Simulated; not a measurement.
# NbRb2Cl6, a composed functional: a self-consistent calculation at fixed positions

Program: an electronic-structure code (development build), plane waves with its own PAW datasets. The cell is a known structure type with other elements put in, at an estimated volume. It was generated, and needn't be a real material.

## Input

Lengths are in Å, energies in eV and positions fractional. Keys for the starting density, mixing and convergence are left out.

```yaml
crystal:
  lattice:
    - [0.0, 5.073948, 5.073948]
    - [5.073948, 0.0, 5.073948]
    - [5.073948, 5.073948, 0.0]
  atoms:
    - { symbol: Nb, position: [0.0, 0.0, 0.0] }
    - { symbol: Rb, position: [0.25, 0.25, 0.25] }
    - { symbol: Rb, position: [0.75, 0.75, 0.75] }
    - { symbol: Cl, position: [0.76, 0.24, 0.24] }
    - { symbol: Cl, position: [0.24, 0.76, 0.24] }
    - { symbol: Cl, position: [0.24, 0.76, 0.76] }
    - { symbol: Cl, position: [0.76, 0.24, 0.76] }
    - { symbol: Cl, position: [0.24, 0.24, 0.76] }
    - { symbol: Cl, position: [0.76, 0.76, 0.24] }
kpoints:
  mp_grid: { grid: [3, 3, 3], shift: [0.0, 0.0, 0.0] }
magnetization:
  spin_polarized: false
scf:
  occupations: { method: gaussian, width: 0.159 }
  lower_state_search: "off"
hamiltonian:
  pseudopotentials: { kind: paw }
  xc: { exchange: r2scan, correlation: pbesol }
basis:
  ecutwfc: 500
```

## Result

- Free energy: -17676.7562 eV per cell, -1964.0840 eV per atom (its zero depends on the PAW datasets)
- Energy extrapolated to zero smearing: -17676.6960 eV per cell
- Valence electrons: 73
- k-points at the start of the run: 4
- Spin: not polarised

Electrons near each atom are the smooth valence density's integral over a sphere (radii in Å: Nb 1.40, Rb 1.40, Cl 1.28). The spheres may overlap, only waves up to 11 Å⁻¹ are summed, and the values aren't ionic charges.

| Atom | Electrons |
|---|---|
| Nb 1 | 11.15 |
| Rb 2 | 7.45 |
| Rb 3 | 7.45 |
| Cl 4 | 6.27 |
| Cl 5 | 6.27 |
| Cl 6 | 6.27 |
| Cl 7 | 6.27 |
| Cl 8 | 6.27 |
| Cl 9 | 6.27 |

Long-wave Fourier components of the smooth valence density, as its integral over the cell times exp(-iG·r), in electrons:

| h k l | d, Å | Re | Im |
|---|---|---|---|
| 0 0 1 | 5.859 | 12.7 | 0.00 |
| 0 1 0 | 5.859 | 12.7 | 0.00 |
| 1 0 0 | 5.859 | 12.7 | 0.00 |
| 1 1 1 | 5.859 | 12.7 | 0.00 |
| 0 1 1 | 5.074 | 8.02 | 0.00 |
| 1 0 1 | 5.074 | 8.02 | 0.00 |
| 1 1 0 | 5.074 | 8.02 | 0.00 |
| 0 1 -1 | 3.588 | 9.32 | 0.00 |
| 1 0 -1 | 3.588 | 9.32 | 0.00 |
| 1 1 2 | 3.588 | 9.32 | 0.00 |
| 1 2 1 | 3.588 | 9.32 | 0.00 |
| 1 -1 0 | 3.588 | 9.32 | 0.00 |
| 2 1 1 | 3.588 | 9.32 | 0.00 |
| 0 1 2 | 3.060 | 6.28 | 0.00 |

This state isn't known to be the ground state.
